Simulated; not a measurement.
# Fe4P2O10, PBE: a self-consistent calculation at fixed positions

Program: an electronic-structure code (development build), plane waves with its own PAW datasets. The cell matches entry 1545074 of the Crystallography Open Database, at 1.012 times its volume per atom.

## Input

Lengths are in Å, energies in eV and positions fractional. Keys for the starting density, mixing and convergence are left out.

```yaml
crystal:
  lattice:
    - [0.0, 5.357436, 0.0]
    - [5.357436, 0.0, 0.0]
    - [2.678718, 2.678718, -6.253522]
  atoms:
    - { symbol: Fe, position: [0.5, 0.5, 0.0] }
    - { symbol: Fe, position: [0.5, 0.0, 0.5] }
    - { symbol: Fe, position: [0.0, 0.5, 0.0] }
    - { symbol: Fe, position: [0.5, 0.5, 0.5] }
    - { symbol: P, position: [0.875, 0.125, 0.75] }
    - { symbol: P, position: [0.125, 0.875, 0.25] }
    - { symbol: O, position: [0.3025, 0.8075, 0.385] }
    - { symbol: O, position: [0.8075, 0.8125, 0.885] }
    - { symbol: O, position: [0.8125, 0.8075, 0.385] }
    - { symbol: O, position: [0.8075, 0.3025, 0.885] }
    - { symbol: O, position: [0.6975, 0.1925, 0.615] }
    - { symbol: O, position: [0.1925, 0.6975, 0.115] }
    - { symbol: O, position: [0.1875, 0.1925, 0.615] }
    - { symbol: O, position: [0.1925, 0.1875, 0.115] }
    - { symbol: O, position: [0.625, 0.375, 0.25] }
    - { symbol: O, position: [0.375, 0.625, 0.75] }
kpoints:
  mp_grid: { grid: [4, 4, 3], shift: [0.5, 0.5, 0.5] }
magnetization:
  spin_polarized: false
scf:
  occupations: { method: fermi_dirac }
  lower_state_search: "off"
hamiltonian:
  pseudopotentials: { kind: paw }
  xc: pbe
basis:
  ecutwfc: 420
```

## Result

- Free energy: -25105.4354 eV per cell, -1569.0897 eV per atom (its zero depends on the PAW datasets)
- Energy extrapolated to zero smearing: -25105.2441 eV per cell
- Valence electrons: 134
- k-points at the start of the run: 16
- Spin: not polarised

Electrons near each atom are the smooth valence density's integral over a sphere (radii in Å: Fe 1.40, P 1.39, O 0.95). The spheres may overlap, only waves up to 11 Å⁻¹ are summed, and the values aren't ionic charges.

| Atom | Electrons |
|---|---|
| Fe 1 | 15.89 |
| Fe 2 | 15.89 |
| Fe 3 | 15.89 |
| Fe 4 | 15.89 |
| P 5 | 9.24 |
| P 6 | 9.24 |
| O 7 | 5.87 |
| O 8 | 5.87 |
| O 9 | 5.87 |
| O 10 | 5.87 |
| O 11 | 5.87 |
| O 12 | 5.87 |
| O 13 | 5.87 |
| O 14 | 5.87 |
| O 15 | 5.58 |
| O 16 | 5.58 |

Long-wave Fourier components of the smooth valence density, as its integral over the cell times exp(-iG·r), in electrons:

| h k l | d, Å | Re | Im |
|---|---|---|---|
| 0 1 0 | 4.925 | -22.5 | 0.00 |
| 0 1 1 | 4.925 | -22.5 | 0.00 |
| 1 0 0 | 4.925 | -22.5 | 0.00 |
| 1 0 1 | 4.925 | 22.5 | 0.00 |
| 0 1 2 | 3.290 | -35.9 | 0.00 |
| 0 1 -1 | 3.290 | -35.9 | 0.00 |
| 1 0 2 | 3.290 | -35.9 | 0.00 |
| 1 0 -1 | 3.290 | 35.9 | 0.00 |
| 1 1 0 | 3.240 | 13.6 | 0.00 |
| 1 1 2 | 3.240 | -13.6 | 0.00 |
| 1 -1 1 | 3.240 | -13.6 | 0.00 |
| 1 -1 -1 | 3.240 | 13.6 | 0.00 |
| 0 0 2 | 3.127 | 38.2 | 0.00 |
| 0 2 1 | 2.679 | 10.4 | 0.00 |

This state isn't known to be the ground state.
